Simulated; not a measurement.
# Pb2Al2Ge2, HSE06: a self-consistent calculation at fixed positions

Program: an electronic-structure code (development build), plane waves with its own PAW datasets. The cell is a known structure type with other elements put in, then strained and with its atoms displaced. It was generated, and needn't be a real material.

## Input

Lengths are in Å, energies in eV and positions fractional. Keys for the starting density, mixing and convergence are left out.

```yaml
crystal:
  lattice:
    - [4.214754, -0.042083, -0.101047]
    - [-0.042083, 4.357101, 0.015184]
    - [-0.153171, 0.023017, 6.670713]
  atoms:
    - { symbol: Pb, position: [0.994945, 0.926408, 0.002488] }
    - { symbol: Pb, position: [0.440166, 0.538004, 0.015537] }
    - { symbol: Al, position: [0.48594, 0.070127, 0.731027] }
    - { symbol: Al, position: [0.021283, 0.408715, 0.302142] }
    - { symbol: Ge, position: [0.445644, 0.051243, 0.291015] }
    - { symbol: Ge, position: [0.93162, 0.488872, 0.723544] }
kpoints:
  mp_grid: { grid: [3, 3, 2], shift: [0, 0, 0] }
magnetization:
  spin_polarized: false
scf:
  occupations: { method: fermi_dirac }
hamiltonian:
  pseudopotentials: { kind: paw }
  xc: hse06
basis:
  ecutwfc: 420
```

## Result

The hybrid ran on the mesh above. Its free energy and density were then corrected to a 4×4×3 mesh, by adding the change that a PBE run showed between the two meshes.

- Free energy: -33481.1111 eV per cell, -5580.1852 eV per atom (its zero depends on the PAW datasets)
- Valence electrons: 62
- k-points at the start of the run: 10
- Spin: not polarised

Electrons near each atom are the smooth valence density's integral over a sphere (radii in Å: Pb 1.40, Al 1.40, Ge 1.40). The spheres may overlap, only waves up to 11 Å⁻¹ are summed, and the values aren't ionic charges.

| Atom | Electrons |
|---|---|
| Pb 1 | 12.49 |
| Pb 2 | 12.43 |
| Al 3 | 2.02 |
| Al 4 | 2.09 |
| Ge 5 | 13.02 |
| Ge 6 | 12.93 |

Long-wave Fourier components of the smooth valence density, as its integral over the cell times exp(-iG·r), in electrons:

| h k l | d, Å | Re | Im |
|---|---|---|---|
| 0 0 1 | 6.665 | 17.6 | -1.02 |
| 0 1 0 | 4.356 | -1.22 | 1.11 |
| 1 0 0 | 4.211 | 0.30 | -2.64 |
| 0 1 1 | 3.657 | -3.68 | -10.8 |
| 1 0 -1 | 3.638 | 9.66 | -20.9 |
| 0 1 -1 | 3.636 | 1.06 | 25.3 |
| 1 0 1 | 3.487 | -6.65 | 15.3 |
| 0 0 2 | 3.333 | -3.41 | 0.12 |
| 1 -1 0 | 3.057 | -4.36 | -8.12 |
| 1 1 0 | 2.999 | -4.90 | -0.25 |
| 1 -1 -1 | 2.820 | 17.0 | 5.29 |
| 1 1 -1 | 2.765 | 12.5 | 4.75 |
| 1 -1 1 | 2.739 | 13.3 | 0.76 |
| 1 1 1 | 2.705 | 20.1 | 5.09 |

This state isn't known to be the ground state.
